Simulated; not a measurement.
# Se8Mo6Sr, r2SCAN: a self-consistent calculation at fixed positions

Program: an electronic-structure code (development build), plane waves with its own PAW datasets. The cell is a known structure type with other elements put in, at an estimated volume. It was generated, and needn't be a real material.

## Input

Lengths are in Å, energies in eV and positions fractional. Keys for the starting density, mixing and convergence are left out.

```yaml
crystal:
  lattice:
    - [6.819358, 0.0, 0.0]
    - [0.119253, 6.818319, 0.0]
    - [0.119253, 0.117185, 6.817311]
  atoms:
    - { symbol: Se, position: [0.379, 0.1308, 0.7357] }
    - { symbol: Se, position: [0.7357, 0.379, 0.1308] }
    - { symbol: Se, position: [0.1308, 0.7357, 0.379] }
    - { symbol: Se, position: [0.621, 0.8692, 0.2643] }
    - { symbol: Se, position: [0.2643, 0.621, 0.8692] }
    - { symbol: Se, position: [0.8692, 0.2643, 0.621] }
    - { symbol: Se, position: [0.241, 0.241, 0.241] }
    - { symbol: Se, position: [0.759, 0.759, 0.759] }
    - { symbol: Mo, position: [0.229, 0.4192, 0.5631] }
    - { symbol: Mo, position: [0.5631, 0.229, 0.4192] }
    - { symbol: Mo, position: [0.4192, 0.5631, 0.229] }
    - { symbol: Mo, position: [0.771, 0.5808, 0.4369] }
    - { symbol: Mo, position: [0.4369, 0.771, 0.5808] }
    - { symbol: Mo, position: [0.5808, 0.4369, 0.771] }
    - { symbol: Sr, position: [0.0, 0.0, 0.0] }
kpoints:
  mp_grid: { grid: [3, 3, 3], shift: [0.5, 0.5, 0.5] }
magnetization:
  spin_polarized: false
scf:
  occupations: { method: fermi_dirac }
  lower_state_search: "off"
hamiltonian:
  pseudopotentials: { kind: paw }
  xc: r2scan
basis:
  ecutwfc: 500
```

## Result

- Free energy: -77197.8039 eV per cell, -5146.5203 eV per atom (its zero depends on the PAW datasets)
- Energy extrapolated to zero smearing: -77197.6733 eV per cell
- Valence electrons: 222
- k-points at the start of the run: 6
- Spin: not polarised

Electrons near each atom are the smooth valence density's integral over a sphere (radii in Å: Se 1.40, Mo 1.40, Sr 1.40). The spheres may overlap, only waves up to 11 Å⁻¹ are summed, and the values aren't ionic charges.

| Atom | Electrons |
|---|---|
| Se 1 | 15.32 |
| Se 2 | 15.32 |
| Se 3 | 15.32 |
| Se 4 | 15.32 |
| Se 5 | 15.32 |
| Se 6 | 15.32 |
| Se 7 | 15.30 |
| Se 8 | 15.30 |
| Mo 9 | 12.86 |
| Mo 10 | 12.86 |
| Mo 11 | 12.86 |
| Mo 12 | 12.86 |
| Mo 13 | 12.86 |
| Mo 14 | 12.86 |
| Sr 15 | 8.01 |

Long-wave Fourier components of the smooth valence density, as its integral over the cell times exp(-iG·r), in electrons:

| h k l | d, Å | Re | Im |
|---|---|---|---|
| 0 0 1 | 6.817 | -35.0 | 0.00 |
| 0 1 0 | 6.817 | -35.0 | 0.00 |
| 1 0 0 | 6.817 | -35.0 | 0.00 |
| 1 0 1 | 4.862 | 5.78 | 0.00 |
| 0 1 1 | 4.862 | 5.78 | 0.00 |
| 1 1 0 | 4.862 | 5.78 | 0.00 |
| 0 1 -1 | 4.780 | 6.70 | 0.00 |
| 1 0 -1 | 4.780 | 6.70 | 0.00 |
| 1 -1 0 | 4.780 | 6.70 | 0.00 |
| 1 1 1 | 4.005 | 17.6 | 0.00 |
| 1 1 -1 | 3.914 | 14.3 | 0.00 |
| 1 -1 1 | 3.914 | 14.3 | 0.00 |
| 1 -1 -1 | 3.914 | 14.3 | 0.00 |
| 0 0 2 | 3.409 | -37.1 | 0.00 |

This state isn't known to be the ground state.
